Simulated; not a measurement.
# Mg3Be, PBE: a self-consistent calculation at fixed positions

Program: an electronic-structure code (development build), plane waves with its own PAW datasets. The cell is a known structure type with other elements put in, at an estimated volume. It was generated, and needn't be a real material.

## Input

Lengths are in Å, energies in eV and positions fractional. Keys for the starting density, mixing and convergence are left out.

```yaml
crystal:
  lattice:
    - [0.0, 3.281977, 3.281977]
    - [3.281977, 0.0, 3.281977]
    - [3.281977, 3.281977, 0.0]
  atoms:
    - { symbol: Mg, position: [0.25, 0.25, 0.25] }
    - { symbol: Mg, position: [0.75, 0.75, 0.75] }
    - { symbol: Mg, position: [0.5, 0.5, 0.5] }
    - { symbol: Be, position: [0.0, 0.0, 0.0] }
kpoints:
  mp_grid: { grid: [5, 5, 5], shift: [0.0, 0.0, 0.0] }
magnetization:
  spin_polarized: false
scf:
  occupations: { method: fermi_dirac }
  lower_state_search: "off"
hamiltonian:
  pseudopotentials: { kind: paw }
  xc: pbe
basis:
  ecutwfc: 420
```

## Result

- Free energy: -5862.9379 eV per cell, -1465.7345 eV per atom (its zero depends on the PAW datasets)
- Energy extrapolated to zero smearing: -5862.9022 eV per cell
- Valence electrons: 32
- k-points at the start of the run: 10
- Spin: not polarised

Electrons near each atom are the smooth valence density's integral over a sphere (radii in Å: Mg 1.40, Be 1.31). The spheres may overlap, only waves up to 11 Å⁻¹ are summed, and the values aren't ionic charges.

| Atom | Electrons |
|---|---|
| Mg 1 | 9.00 |
| Mg 2 | 9.00 |
| Mg 3 | 9.04 |
| Be 4 | 1.50 |

Long-wave Fourier components of the smooth valence density, as its integral over the cell times exp(-iG·r), in electrons:

| h k l | d, Å | Re | Im |
|---|---|---|---|
| 0 1 0 | 3.790 | -6.86 | 0.00 |
| 1 0 0 | 3.790 | -6.86 | 0.00 |
| 0 0 1 | 3.790 | -6.86 | 0.00 |
| 1 1 1 | 3.790 | -6.86 | 0.00 |
| 1 1 0 | 3.282 | -6.68 | 0.00 |
| 0 1 1 | 3.282 | -6.68 | 0.00 |
| 1 0 1 | 3.282 | -6.68 | 0.00 |
| 0 1 -1 | 2.321 | 18.8 | 0.00 |
| 1 0 -1 | 2.321 | 18.8 | 0.00 |
| 1 2 1 | 2.321 | 18.8 | 0.00 |
| 1 -1 0 | 2.321 | 18.8 | 0.00 |
| 2 1 1 | 2.321 | 18.8 | 0.00 |
| 1 1 2 | 2.321 | 18.8 | 0.00 |
| 0 2 1 | 1.979 | -5.74 | 0.00 |

This state isn't known to be the ground state.
